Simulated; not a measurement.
# Be2Li2P2, RPBE: a self-consistent calculation at fixed positions

Program: an electronic-structure code (development build), plane waves with its own PAW datasets. The cell is disordered. It was generated, and needn't be a real material.

## Input

Lengths are in Å, energies in eV and positions fractional. Keys for the starting density, mixing and convergence are left out.

```yaml
crystal:
  lattice:
    - [4.068576, 0.621878, -0.906545]
    - [-0.036752, 4.118866, 0.098554]
    - [0.978591, 0.158504, 4.689959]
  atoms:
    - { symbol: Be, position: [0.621212, 0.397534, 0.795839] }
    - { symbol: Be, position: [0.305227, 0.124337, 0.573799] }
    - { symbol: Li, position: [0.160353, 0.288296, 0.057969] }
    - { symbol: Li, position: [0.90124, 0.849503, 0.814368] }
    - { symbol: P, position: [0.06112, 0.78312, 0.32351] }
    - { symbol: P, position: [0.595866, 0.558323, 0.248362] }
kpoints:
  mp_grid: { grid: [4, 5, 4], shift: [0.5, 0.0, 0.5] }
magnetization:
  spin_polarized: false
scf:
  occupations: { method: fermi_dirac, width: 0.0248 }
  lower_state_search: "off"
hamiltonian:
  pseudopotentials: { kind: paw }
  xc: rpbe
basis:
  ecutwfc: 420
```

## Result

- Free energy: -2114.4788 eV per cell, -352.4131 eV per atom (its zero depends on the PAW datasets)
- Energy extrapolated to zero smearing: -2114.4774 eV per cell
- Valence electrons: 20
- k-points at the start of the run: 40
- Spin: not polarised

Electrons near each atom are the smooth valence density's integral over a sphere (radii in Å: Be 1.31, Li 1.40, P 1.39). The spheres may overlap, only waves up to 11 Å⁻¹ are summed, and the values aren't ionic charges.

| Atom | Electrons |
|---|---|
| Be 1 | 1.71 |
| Be 2 | 1.66 |
| Li 3 | 3.16 |
| Li 4 | 3.02 |
| P 5 | 4.67 |
| P 6 | 4.56 |

Long-wave Fourier components of the smooth valence density, as the integral over the cell of the density times exp(-iG·r), in electrons:

| h k l | d, Å | Re | Im |
|---|---|---|---|
| 0 0 1 | 4.786 | 1.00 | -3.21 |
| 1 0 0 | 4.176 | 2.23 | -0.29 |
| 0 1 0 | 4.077 | -1.34 | 2.09 |
| 0 1 1 | 3.193 | 0.33 | 0.71 |
| 1 0 -1 | 3.172 | 2.05 | -0.62 |
| 1 1 0 | 3.135 | 0.48 | 1.09 |
| 1 0 1 | 3.122 | -0.49 | 0.33 |
| 0 1 -1 | 3.021 | -1.29 | -3.87 |
| 1 -1 0 | 2.739 | 4.19 | -1.76 |
| 1 1 1 | 2.661 | -3.42 | -1.00 |
| 1 1 -1 | 2.586 | 0.28 | 0.39 |
| 1 -1 -1 | 2.428 | 1.60 | 1.10 |
| 0 0 2 | 2.393 | -1.37 | 0.63 |
| 1 -1 1 | 2.329 | 2.01 | 1.75 |

This state isn't known to be the ground state.
